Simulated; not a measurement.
# O6Ba2YOs, a composed functional: a self-consistent calculation at fixed positions

Program: an electronic-structure code (development build), plane waves with its own PAW datasets. The cell is a known structure type with other elements put in, at an estimated volume. It was generated, and needn't be a real material.

## Input

Lengths are in Å, energies in eV and positions fractional. Keys for the starting density, mixing and convergence are left out.

```yaml
crystal:
  lattice:
    - [0.0, 4.119947, 4.119947]
    - [4.119947, 0.0, 4.119947]
    - [4.119947, 4.119947, 0.0]
  atoms:
    - { symbol: O, position: [0.7343, 0.2657, 0.2657] }
    - { symbol: O, position: [0.2657, 0.7343, 0.2657] }
    - { symbol: O, position: [0.2657, 0.7343, 0.7343] }
    - { symbol: O, position: [0.7343, 0.2657, 0.7343] }
    - { symbol: O, position: [0.2657, 0.2657, 0.7343] }
    - { symbol: O, position: [0.7343, 0.7343, 0.2657] }
    - { symbol: Ba, position: [0.25, 0.25, 0.25] }
    - { symbol: Ba, position: [0.75, 0.75, 0.75] }
    - { symbol: "Y", position: [0.0, 0.0, 0.0] }
    - { symbol: Os, position: [0.5, 0.5, 0.5] }
kpoints:
  mp_grid: { grid: [2, 2, 2], shift: [0, 0, 0] }
magnetization:
  spin_polarized: false
scf:
  occupations: { method: fermi_dirac }
hamiltonian:
  pseudopotentials: { kind: paw }
  xc:
    exchange: pbe
    correlation: pbe
    exx: { coeff: 0.424, omega: 0.32 }
basis:
  ecutwfc: 420
```

## Result

The hybrid ran on the mesh above. Its free energy and density were then corrected to a 4×4×4 mesh, by adding the change that a PBE run showed between the two meshes.

- Free energy: -30566.0726 eV per cell, -3056.6073 eV per atom (its zero depends on the PAW datasets)
- Valence electrons: 83
- k-points at the start of the run: 3
- Spin: not polarised

Electrons near each atom are the smooth valence density's integral over a sphere (radii in Å: O 0.95, Ba 1.40, Y 1.40, Os 1.40). The spheres may overlap, only waves up to 11 Å⁻¹ are summed, and the values aren't ionic charges.

| Atom | Electrons |
|---|---|
| O 1 | 5.80 |
| O 2 | 5.80 |
| O 3 | 5.80 |
| O 4 | 5.80 |
| O 5 | 5.80 |
| O 6 | 5.80 |
| Ba 7 | 7.37 |
| Ba 8 | 7.37 |
| Y 9 | 9.27 |
| Os 10 | 15.80 |

Long-wave Fourier components of the smooth valence density, as its integral over the cell times exp(-iG·r), in electrons:

| h k l | d, Å | Re | Im |
|---|---|---|---|
| 0 0 1 | 4.757 | -7.67 | 0.00 |
| 0 1 0 | 4.757 | -7.67 | 0.00 |
| 1 0 0 | 4.757 | -7.67 | 0.00 |
| 1 1 1 | 4.757 | -7.67 | 0.00 |
| 0 1 1 | 4.120 | 18.3 | 0.00 |
| 1 0 1 | 4.120 | 18.3 | 0.00 |
| 1 1 0 | 4.120 | 18.3 | 0.00 |
| 0 1 -1 | 2.913 | 11.5 | 0.00 |
| 1 0 -1 | 2.913 | 11.5 | 0.00 |
| 1 1 2 | 2.913 | 11.5 | 0.00 |
| 1 2 1 | 2.913 | 11.5 | 0.00 |
| 1 -1 0 | 2.913 | 11.5 | 0.00 |
| 2 1 1 | 2.913 | 11.5 | 0.00 |
| 0 1 2 | 2.484 | -2.21 | 0.00 |

This state isn't known to be the ground state.
